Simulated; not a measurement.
# Li2W2, r2SCAN0: a self-consistent calculation at fixed positions

Program: an electronic-structure code (development build), plane waves with its own PAW datasets. The cell is a known structure type with other elements put in, at an estimated volume. It was generated, and needn't be a real material.

## Input

Lengths are in Å, energies in eV and positions fractional. Keys for the starting density, mixing and convergence are left out.

```yaml
crystal:
  lattice:
    - [0.0, 3.135754, 3.135754]
    - [3.135754, 0.0, 3.135754]
    - [3.135754, 3.135754, 0.0]
  atoms:
    - { symbol: Li, position: [0.0, 0.0, 0.0] }
    - { symbol: Li, position: [0.25, 0.25, 0.25] }
    - { symbol: W, position: [0.5, 0.5, 0.5] }
    - { symbol: W, position: [0.75, 0.75, 0.75] }
kpoints:
  mp_grid: { grid: [3, 3, 3], shift: [0, 0, 0] }
magnetization:
  spin_polarized: false
scf:
  occupations: { method: gaussian, width: 0.0753 }
hamiltonian:
  pseudopotentials: { kind: paw }
  xc: r2scan0
basis:
  ecutwfc: 500
```

## Result

The hybrid ran on the mesh above. Its free energy and density were then corrected to a 5×5×5 mesh, by adding the change that an r2SCAN run showed between the two meshes.

- Free energy: -21193.0269 eV per cell, -5298.2567 eV per atom (its zero depends on the PAW datasets)
- Valence electrons: 34
- k-points at the start of the run: 4
- Spin: not polarised

Electrons near each atom are the smooth valence density's integral over a sphere (radii in Å: Li 1.40, W 1.40). The spheres may overlap, only waves up to 11 Å⁻¹ are summed, and the values aren't ionic charges.

| Atom | Electrons |
|---|---|
| Li 1 | 3.06 |
| Li 2 | 3.06 |
| W 3 | 12.44 |
| W 4 | 12.44 |

Long-wave Fourier components of the smooth valence density, as its integral over the cell times exp(-iG·r), in electrons:

| h k l | d, Å | Re | Im |
|---|---|---|---|
| 0 0 1 | 3.621 | -6.74 | 6.74 |
| 0 1 0 | 3.621 | -6.74 | 6.74 |
| 1 0 0 | 3.621 | -6.74 | 6.74 |
| 1 1 1 | 3.621 | -6.74 | -6.74 |
| 0 1 -1 | 2.217 | 12.6 | 0.00 |
| 1 0 -1 | 2.217 | 12.6 | 0.00 |
| 1 1 2 | 2.217 | 12.6 | 0.00 |
| 1 2 1 | 2.217 | 12.6 | 0.00 |
| 1 -1 0 | 2.217 | 12.6 | 0.00 |
| 2 1 1 | 2.217 | 12.6 | 0.00 |
| 0 1 2 | 1.891 | -1.93 | -1.93 |
| 0 2 1 | 1.891 | -1.93 | -1.93 |
| 1 0 2 | 1.891 | -1.93 | -1.93 |
| 1 1 -1 | 1.891 | -1.93 | 1.93 |

This state isn't known to be the ground state.
